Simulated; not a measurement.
# Ni4F8, r2SCAN: a self-consistent calculation at fixed positions

Program: an electronic-structure code (development build), plane waves with its own PAW datasets. The cell matches entry 9007538 of the Crystallography Open Database, at 1.034 times its volume per atom.

## Input

Lengths are in Å, energies in eV and positions fractional. Keys for the starting density, mixing and convergence are left out.

```yaml
crystal:
  lattice:
    - [9.40275711, 0.0, 0.0]
    - [0.0, 4.70137856, 0.0]
    - [0.0, 0.0, 3.11800748]
  atoms:
    - { symbol: Ni, position: [0.0, 0.0, 0.0] }
    - { symbol: Ni, position: [0.5, 0.0, 0.0] }
    - { symbol: Ni, position: [0.25, 0.5, 0.5] }
    - { symbol: Ni, position: [0.75, 0.5, 0.5] }
    - { symbol: F, position: [0.1506, 0.3012, 0.0] }
    - { symbol: F, position: [0.6506, 0.3012, 0.0] }
    - { symbol: F, position: [0.0994, 0.8012, 0.5] }
    - { symbol: F, position: [0.5994, 0.8012, 0.5] }
    - { symbol: F, position: [0.3494, 0.6988, 0.0] }
    - { symbol: F, position: [0.8494, 0.6988, 0.0] }
    - { symbol: F, position: [0.4006, 0.1988, 0.5] }
    - { symbol: F, position: [0.9006, 0.1988, 0.5] }
kpoints:
  mp_grid: { grid: [2, 4, 6], shift: [0.5, 0.5, 0.0] }
magnetization:
  spin_polarized: true
scf:
  occupations: { method: fermi_dirac, width: 0.038 }
hamiltonian:
  pseudopotentials: { kind: paw }
  xc: r2scan
basis:
  ecutwfc: 500
```

## Result

- Free energy: -29862.9725 eV per cell, -2488.5810 eV per atom (its zero depends on the PAW datasets)
- Energy extrapolated to zero smearing: -29862.9725 eV per cell
- Valence electrons: 128
- k-points at the start of the run: 24 (the crystal's symmetry wasn't imposed)
- Spin: collinear
- Total spin moment of the cell: about 0.0 μB

Electrons near each atom are the smooth valence density's integral over a sphere (radii in Å: Ni 1.38, F 0.96). The spheres may overlap, only waves up to 11 Å⁻¹ are summed, and the values aren't ionic charges. The spin moments are the program's own, from other spheres that don't overlap.

| Atom | Electrons | Spin moment, μB |
|---|---|---|
| Ni 1 | 17.46 | -1.71 |
| Ni 2 | 17.46 | -1.71 |
| Ni 3 | 17.46 | 1.71 |
| Ni 4 | 17.46 | 1.71 |
| F 5 | 6.76 | 0.03 |
| F 6 | 6.76 | 0.03 |
| F 7 | 6.76 | -0.03 |
| F 8 | 6.76 | -0.03 |
| F 9 | 6.76 | 0.03 |
| F 10 | 6.76 | 0.03 |
| F 11 | 6.76 | -0.03 |
| F 12 | 6.76 | -0.03 |

Long-wave Fourier components of the smooth valence density, as its integral over the cell times exp(-iG·r), in electrons:

| h k l | d, Å | Re | Im |
|---|---|---|---|
| 2 1 0 | 3.324 | 60.3 | 0.00 |
| 2 -1 0 | 3.324 | 60.3 | 0.00 |
| 0 1 1 | 2.599 | 37.2 | 0.00 |
| 0 1 -1 | 2.599 | 37.2 | 0.00 |
| 2 0 1 | 2.599 | 37.2 | 0.00 |
| 2 0 -1 | 2.599 | 37.3 | 0.00 |
| 0 2 0 | 2.351 | 17.4 | 0.00 |
| 4 0 0 | 2.351 | 17.4 | 0.00 |
| 2 1 1 | 2.274 | -32.6 | 0.00 |
| 2 1 -1 | 2.274 | -32.6 | 0.00 |
| 2 -1 1 | 2.274 | 32.6 | 0.00 |
| 2 -1 -1 | 2.274 | 32.6 | 0.00 |
| 2 2 0 | 2.103 | 19.2 | 0.00 |
| 2 -2 0 | 2.103 | -19.2 | 0.00 |

This state isn't known to be the ground state.
